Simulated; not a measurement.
# GdB6, r2SCAN: a self-consistent calculation at fixed positions

Program: an electronic-structure code (development build), plane waves with its own PAW datasets. The cell matches entry 1009053 of the Crystallography Open Database, at 1.030 times its volume per atom.

## Input

Lengths are in Å, energies in eV and positions fractional. Keys for the starting density, mixing and convergence are left out.

```yaml
crystal:
  lattice:
    - [4.15320226, 0.0, 0.0]
    - [0.0, 4.15320226, 0.0]
    - [0.0, 0.0, 4.15320226]
  atoms:
    - { symbol: Gd, position: [0.0, 0.0, 0.0] }
    - { symbol: B, position: [0.207, 0.5, 0.5] }
    - { symbol: B, position: [0.5, 0.207, 0.5] }
    - { symbol: B, position: [0.793, 0.5, 0.5] }
    - { symbol: B, position: [0.5, 0.793, 0.5] }
    - { symbol: B, position: [0.5, 0.5, 0.207] }
    - { symbol: B, position: [0.5, 0.5, 0.793] }
kpoints:
  mp_grid: { grid: [4, 4, 4], shift: [0.5, 0.5, 0.5] }
magnetization:
  spin_polarized: true
scf:
  occupations: { method: fermi_dirac }
hamiltonian:
  pseudopotentials: { kind: paw }
  xc: r2scan
basis:
  ecutwfc: 500
```

## Result

- Free energy: -10288.8403 eV per cell, -1469.8343 eV per atom (its zero depends on the PAW datasets)
- Energy extrapolated to zero smearing: -10288.8051 eV per cell
- Valence electrons: 36
- k-points at the start of the run: 4
- Spin: collinear
- Total spin moment of the cell: about 6.8 μB

Electrons near each atom are the smooth valence density's integral over a sphere (radii in Å: Gd 1.40, B 1.15). The spheres may overlap, only waves up to 11 Å⁻¹ are summed, and the values aren't ionic charges. The spin moments are the program's own, from other spheres that don't overlap.

| Atom | Electrons | Spin moment, μB |
|---|---|---|
| Gd 1 | 15.57 | 6.86 |
| B 2 | 3.65 | -0.01 |
| B 3 | 3.65 | -0.01 |
| B 4 | 3.65 | -0.01 |
| B 5 | 3.65 | -0.01 |
| B 6 | 3.65 | -0.01 |
| B 7 | 3.65 | -0.01 |

Long-wave Fourier components of the smooth valence density, as its integral over the cell times exp(-iG·r), in electrons:

| h k l | d, Å | Re | Im |
|---|---|---|---|
| 0 0 1 | 4.153 | 5.87 | 0.00 |
| 0 1 0 | 4.153 | 5.87 | 0.00 |
| 1 0 0 | 4.153 | 5.87 | 0.00 |
| 0 1 1 | 2.937 | 11.4 | 0.00 |
| 0 1 -1 | 2.937 | 11.4 | 0.00 |
| 1 0 1 | 2.937 | 11.4 | 0.00 |
| 1 0 -1 | 2.937 | 11.4 | 0.00 |
| 1 1 0 | 2.937 | 11.4 | 0.00 |
| 1 -1 0 | 2.937 | 11.4 | 0.00 |
| 1 1 1 | 2.398 | 9.89 | 0.00 |
| 1 1 -1 | 2.398 | 9.89 | 0.00 |
| 1 -1 1 | 2.398 | 9.89 | 0.00 |
| 1 -1 -1 | 2.398 | 9.89 | 0.00 |
| 0 0 2 | 2.077 | 8.34 | 0.00 |

This state isn't known to be the ground state.
